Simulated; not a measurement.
# Ge2Mn2Y, PBE: a self-consistent calculation at fixed positions

Program: an electronic-structure code (development build), plane waves with its own PAW datasets. The cell is a known structure type with other elements put in, at an estimated volume. It was generated, and needn't be a real material.

## Input

Lengths are in Å, energies in eV and positions fractional. Keys for the starting density, mixing and convergence are left out.

```yaml
crystal:
  lattice:
    - [0.0, 3.968661, 0.0]
    - [3.968661, 0.0, 0.0]
    - [1.98433, 1.98433, -5.288008]
  atoms:
    - { symbol: Ge, position: [0.375, 0.375, 0.25] }
    - { symbol: Ge, position: [0.625, 0.625, 0.75] }
    - { symbol: Mn, position: [0.75, 0.25, 0.5] }
    - { symbol: Mn, position: [0.25, 0.75, 0.5] }
    - { symbol: "Y", position: [0.0, 0.0, 0.0] }
kpoints:
  mp_grid: { grid: [5, 5, 4], shift: [0.0, 0.0, 0.0] }
magnetization:
  spin_polarized: false
scf:
  occupations: { method: fermi_dirac, width: 0.0101 }
  lower_state_search: "off"
hamiltonian:
  pseudopotentials: { kind: paw }
  xc: pbe
basis:
  ecutwfc: 420
```

## Result

- Free energy: -20237.9404 eV per cell, -4047.5881 eV per atom (its zero depends on the PAW datasets)
- Energy extrapolated to zero smearing: -20237.9389 eV per cell
- Valence electrons: 69
- k-points at the start of the run: 33
- Spin: not polarised

Electrons near each atom are the smooth valence density's integral over a sphere (radii in Å: Ge 1.40, Mn 1.40, Y 1.40). The spheres may overlap, only waves up to 11 Å⁻¹ are summed, and the values aren't ionic charges.

| Atom | Electrons |
|---|---|
| Ge 1 | 13.40 |
| Ge 2 | 13.40 |
| Mn 3 | 14.77 |
| Mn 4 | 14.77 |
| Y 5 | 8.86 |

Long-wave Fourier components of the smooth valence density, as its integral over the cell times exp(-iG·r), in electrons:

| h k l | d, Å | Re | Im |
|---|---|---|---|
| 0 0 1 | 5.288 | -18.2 | 0.00 |
| 0 1 0 | 3.716 | -8.76 | 0.00 |
| 0 1 1 | 3.716 | -8.76 | 0.00 |
| 1 0 0 | 3.716 | -8.76 | 0.00 |
| 1 0 1 | 3.716 | -8.76 | 0.00 |
| 1 1 1 | 2.806 | 3.49 | 0.00 |
| 1 -1 0 | 2.806 | 3.49 | 0.00 |
| 0 0 2 | 2.644 | 5.50 | 0.00 |
| 0 1 2 | 2.636 | 17.1 | 0.00 |
| 0 1 -1 | 2.636 | 17.1 | 0.00 |
| 1 0 2 | 2.636 | 17.1 | 0.00 |
| 1 0 -1 | 2.636 | 17.1 | 0.00 |
| 1 1 0 | 2.479 | 22.2 | 0.00 |
| 1 1 2 | 2.479 | 22.2 | 0.00 |

This state isn't known to be the ground state.
